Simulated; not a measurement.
# Cs2Br6Fe2, a composed functional: a self-consistent calculation at fixed positions

Program: an electronic-structure code (development build), plane waves with its own PAW datasets. The cell is a known structure type with other elements put in, at an estimated volume. It was generated, and needn't be a real material.

## Input

Lengths are in Å, energies in eV and positions fractional. Keys for the starting density, mixing and convergence are left out.

```yaml
crystal:
  lattice:
    - [3.698771, 6.406459, 0.0]
    - [-3.698771, 6.406459, 0.0]
    - [0.0, 0.0, 6.16632]
  atoms:
    - { symbol: Cs, position: [0.3333, 0.3334, 0.75] }
    - { symbol: Cs, position: [0.6666, 0.6667, 0.25] }
    - { symbol: Br, position: [0.15754, 0.15754, 0.25] }
    - { symbol: Br, position: [0.84246, 0.31508, 0.75] }
    - { symbol: Br, position: [0.68492, 0.15754, 0.25] }
    - { symbol: Br, position: [0.84246, 0.84246, 0.75] }
    - { symbol: Br, position: [0.15754, 0.68492, 0.25] }
    - { symbol: Br, position: [0.31508, 0.84246, 0.75] }
    - { symbol: Fe, position: [0.0, 0.0, 0.0] }
    - { symbol: Fe, position: [0.0, 0.0, 0.5] }
kpoints:
  mp_grid: { grid: [2, 2, 2], shift: [0, 0, 0] }
magnetization:
  spin_polarized: false
scf:
  occupations: { method: cold, width: 0.0644 }
hamiltonian:
  pseudopotentials: { kind: paw }
  xc: { exchange: pbe, correlation: pbe, exx: { coeff: 0.253 } }
basis:
  ecutwfc: 420
```

## Result

The hybrid ran on the mesh above. Its free energy and density were then corrected to a 3×3×3 mesh, by adding the change that a PBE run showed between the two meshes.

- Free energy: -37027.7269 eV per cell, -3702.7727 eV per atom (its zero depends on the PAW datasets)
- Valence electrons: 92
- k-points at the start of the run: 6
- Spin: not polarised

Electrons near each atom are the smooth valence density's integral over a sphere (radii in Å: Cs 1.40, Br 1.40, Fe 1.40). The spheres may overlap, only waves up to 11 Å⁻¹ are summed, and the values aren't ionic charges.

| Atom | Electrons |
|---|---|
| Cs 1 | 6.68 |
| Cs 2 | 6.68 |
| Br 3 | 6.15 |
| Br 4 | 6.15 |
| Br 5 | 6.15 |
| Br 6 | 6.15 |
| Br 7 | 6.15 |
| Br 8 | 6.15 |
| Fe 9 | 15.40 |
| Fe 10 | 15.40 |

Long-wave Fourier components of the smooth valence density, as its integral over the cell times exp(-iG·r), in electrons:

| h k l | d, Å | Re | Im |
|---|---|---|---|
| 0 1 0 | 6.407 | 30.6 | 0.00 |
| 1 0 0 | 6.407 | 30.6 | 0.00 |
| 1 1 0 | 6.407 | 30.6 | 0.00 |
| 0 1 1 | 4.443 | 1.92 | 0.00 |
| 0 1 -1 | 4.443 | -1.92 | 0.00 |
| 1 0 1 | 4.443 | 1.92 | 0.00 |
| 1 0 -1 | 4.443 | -1.92 | 0.00 |
| 1 1 1 | 4.443 | -1.93 | 0.00 |
| 1 1 -1 | 4.443 | 1.93 | 0.00 |
| 1 -1 0 | 3.699 | 25.8 | 0.01 |
| 1 2 0 | 3.699 | 25.8 | 0.00 |
| 2 1 0 | 3.699 | 25.8 | 0.00 |
| 0 2 0 | 3.203 | 10.7 | 0.00 |
| 2 0 0 | 3.203 | 10.7 | 0.00 |

This state isn't known to be the ground state.
